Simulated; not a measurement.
# V2Fe2, a composed functional +U: a self-consistent calculation at fixed positions

Program: an electronic-structure code (development build), plane waves with its own PAW datasets. The cell is strained, with displaced atoms. It was generated, and needn't be a real material.

## Input

Lengths are in Å, energies in eV and positions fractional. Keys for the starting density, mixing and convergence are left out.

```yaml
crystal:
  lattice:
    - [5.606691, 0.007467, 0.003253]
    - [0.003733, 2.827332, 0.013778]
    - [0.001627, 0.013778, 2.830847]
  atoms:
    - { symbol: V, position: [0.273269, 0.495382, 0.48475] }
    - { symbol: V, position: [0.738876, 0.515719, 0.539555] }
    - { symbol: Fe, position: [0.971024, 0.031117, 0.007342] }
    - { symbol: Fe, position: [0.473827, 0.029495, 0.012238] }
kpoints:
  mp_grid: { grid: [3, 6, 6], shift: [0.5, 0.5, 0.0] }
magnetization:
  spin_polarized: false
scf:
  occupations: { method: fermi_dirac }
  lower_state_search: "off"
hamiltonian:
  pseudopotentials: { kind: paw }
  xc: { exchange: { rpw86: 0.8, slater: 0.2 }, correlation: pbe }
  hubbard:
    projectors: atomic
    sites:
      - { species: Fe, l: d, u_eff: 2.33 }
      - { species: V, l: d, u_eff: 2.9 }
basis:
  ecutwfc: 420
```

## Result

- Free energy: -14784.5106 eV per cell, -3696.1277 eV per atom (its zero depends on the PAW datasets)
- Energy extrapolated to zero smearing: -14784.4103 eV per cell
- Valence electrons: 58
- k-points at the start of the run: 54
- Spin: not polarised

Electrons near each atom are the smooth valence density's integral over a sphere (radii in Å: V 1.40, Fe 1.40). The spheres may overlap, only waves up to 11 Å⁻¹ are summed, and the values aren't ionic charges.

| Atom | Electrons |
|---|---|
| V 1 | 12.92 |
| V 2 | 12.84 |
| Fe 3 | 16.27 |
| Fe 4 | 16.67 |

Eigenvalues of the Hubbard occupation matrices (for one spin):

- V 1 3d: 0.40 0.44 0.48 0.49 0.54
- V 2 3d: 0.43 0.46 0.47 0.49 0.51
- Fe 3 3d: 0.60 0.62 0.84 0.84 0.85
- Fe 4 3d: 0.65 0.66 0.82 0.84 0.84

Long-wave Fourier components of the smooth valence density, as the integral over the cell of the density times exp(-iG·r), in electrons:

| h k l | d, Å | Re | Im |
|---|---|---|---|
| 1 0 0 | 5.607 | -2.47 | 0.34 |
| 0 0 1 | 2.831 | 6.48 | -0.17 |
| 0 1 0 | 2.827 | 5.88 | -3.67 |
| 2 0 0 | 2.803 | 5.33 | 8.75 |
| 1 0 1 | 2.528 | -0.98 | 0.62 |
| 1 1 0 | 2.527 | 0.63 | 0.05 |
| 1 0 -1 | 2.526 | 4.04 | 0.01 |
| 1 -1 0 | 2.522 | 2.36 | 0.25 |
| 0 1 1 | 2.010 | 27.3 | -5.42 |
| 2 1 0 | 1.993 | 27.5 | 1.36 |
| 2 0 1 | 1.993 | 27.1 | 2.98 |
| 2 0 -1 | 1.991 | 25.6 | 6.61 |
| 0 1 -1 | 1.991 | 27.7 | -1.68 |
| 2 -1 0 | 1.988 | 25.0 | 8.06 |

This state isn't known to be the ground state. Spin polarisation was switched off, and a magnetic state may lie much lower.
